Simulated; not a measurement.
# Te2Rh2, a composed functional: a self-consistent calculation at fixed positions

Program: an electronic-structure code (development build), plane waves with its own PAW datasets. The cell is strained, with displaced atoms. It was generated, and needn't be a real material.

## Input

Lengths are in Å, energies in eV and positions fractional. Keys for the starting density, mixing and convergence are left out.

```yaml
crystal:
  lattice:
    - [2.023651, 3.505421, 0.001321]
    - [-2.023536, 3.505355, 0.001472]
    - [-0.000214, 0.002287, 5.738875]
  atoms:
    - { symbol: Te, position: [0.279157, 0.38356, 0.250759] }
    - { symbol: Te, position: [0.706607, 0.665595, 0.712668] }
    - { symbol: Rh, position: [0.011365, 0.957161, 0.021887] }
    - { symbol: Rh, position: [0.016551, 0.986126, 0.490003] }
kpoints:
  mp_grid: { grid: [5, 5, 3], shift: [0.0, 0.0, 0.0] }
magnetization:
  spin_polarized: false
scf:
  occupations: { method: methfessel_paxton, width: 0.1104 }
  lower_state_search: "off"
hamiltonian:
  pseudopotentials: { kind: paw }
  xc:
    exchange: { pbe: { weight: 1.0, kappa: 0.759, mu: 0.1887 } }
    correlation: pbesol
basis:
  ecutwfc: 420
```

## Result

- Free energy: -26699.3031 eV per cell, -6674.8258 eV per atom (its zero depends on the PAW datasets)
- Energy extrapolated to zero smearing: -26699.3025 eV per cell
- Valence electrons: 66
- k-points at the start of the run: 38
- Spin: not polarised

Electrons near each atom are the smooth valence density's integral over a sphere (radii in Å: Te 1.40, Rh 1.40). The spheres may overlap, only waves up to 11 Å⁻¹ are summed, and the values aren't ionic charges.

| Atom | Electrons |
|---|---|
| Te 1 | 14.30 |
| Te 2 | 14.17 |
| Rh 3 | 16.36 |
| Rh 4 | 16.52 |

Long-wave Fourier components of the smooth valence density, as its integral over the cell times exp(-iG·r), in electrons:

| h k l | d, Å | Re | Im |
|---|---|---|---|
| 0 0 1 | 5.739 | -3.29 | -3.33 |
| 1 1 0 | 3.505 | 11.0 | 3.61 |
| 1 0 0 | 3.505 | 19.2 | -2.32 |
| 0 1 0 | 3.505 | 10.4 | 6.38 |
| 1 1 1 | 2.993 | 16.0 | 0.22 |
| 0 1 1 | 2.992 | -12.9 | 0.31 |
| 1 0 1 | 2.992 | -17.5 | -4.59 |
| 1 0 -1 | 2.991 | 18.6 | 1.21 |
| 0 1 -1 | 2.991 | 14.3 | -0.15 |
| 1 1 -1 | 2.990 | -13.5 | 7.37 |
| 0 0 2 | 2.869 | 3.26 | -5.54 |
| 1 1 2 | 2.221 | 21.0 | 0.91 |
| 0 1 2 | 2.221 | 26.3 | 2.47 |
| 1 0 2 | 2.221 | 21.0 | -0.85 |

This state isn't known to be the ground state.
